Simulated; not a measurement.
# NiSbDy, PBE: a self-consistent calculation at fixed positions

Program: an electronic-structure code (development build), plane waves with its own PAW datasets. The cell is strained, with displaced atoms. It was generated, and needn't be a real material.

## Input

Lengths are in Å, energies in eV and positions fractional. Keys for the starting density, mixing and convergence are left out.

```yaml
crystal:
  lattice:
    - [-0.052167, 3.150645, 3.163464]
    - [3.109371, -0.030522, 3.141819]
    - [3.044614, 3.064243, 0.034235]
  atoms:
    - { symbol: Ni, position: [0.243342, 0.241516, 0.267198] }
    - { symbol: Sb, position: [0.005603, 0.989425, 0.994863] }
    - { symbol: Dy, position: [0.501873, 0.496101, 0.513564] }
kpoints:
  mp_grid: { grid: [5, 5, 5], shift: [0.0, 0.0, 0.5] }
magnetization:
  spin_polarized: false
scf:
  occupations: { method: fermi_dirac }
  lower_state_search: "off"
hamiltonian:
  pseudopotentials: { kind: paw }
  xc: pbe
basis:
  ecutwfc: 420
```

## Result

- Free energy: -22928.1408 eV per cell, -7642.7136 eV per atom (its zero depends on the PAW datasets)
- Energy extrapolated to zero smearing: -22927.7468 eV per cell
- Valence electrons: 53
- k-points at the start of the run: 63
- Spin: not polarised

Electrons near each atom are the smooth valence density's integral over a sphere (radii in Å: Ni 1.38, Sb 1.40, Dy 1.40). The spheres may overlap, only waves up to 11 Å⁻¹ are summed, and the values aren't ionic charges.

| Atom | Electrons |
|---|---|
| Ni 1 | 17.85 |
| Sb 2 | 13.31 |
| Dy 3 | 18.08 |

Long-wave Fourier components of the smooth valence density, as its integral over the cell times exp(-iG·r), in electrons:

| h k l | d, Å | Re | Im |
|---|---|---|---|
| 1 0 0 | 3.664 | -3.43 | -15.0 |
| 0 1 0 | 3.631 | -3.26 | -14.5 |
| 1 1 1 | 3.583 | -3.82 | 16.4 |
| 0 0 1 | 3.531 | -5.55 | -13.0 |
| 1 1 0 | 3.135 | 8.40 | -0.87 |
| 1 0 1 | 3.121 | 8.26 | -0.37 |
| 0 1 1 | 3.101 | 8.18 | 0.87 |
| 1 -1 0 | 2.242 | 27.9 | -1.16 |
| 2 1 1 | 2.232 | 27.8 | -0.31 |
| 1 2 1 | 2.210 | 27.5 | 0.84 |
| 1 0 -1 | 2.200 | 27.2 | 1.96 |
| 0 1 -1 | 2.192 | 27.1 | 3.08 |
| 1 1 2 | 2.160 | 26.7 | -2.22 |
| 2 0 1 | 1.910 | -2.37 | 10.7 |

This state isn't known to be the ground state.
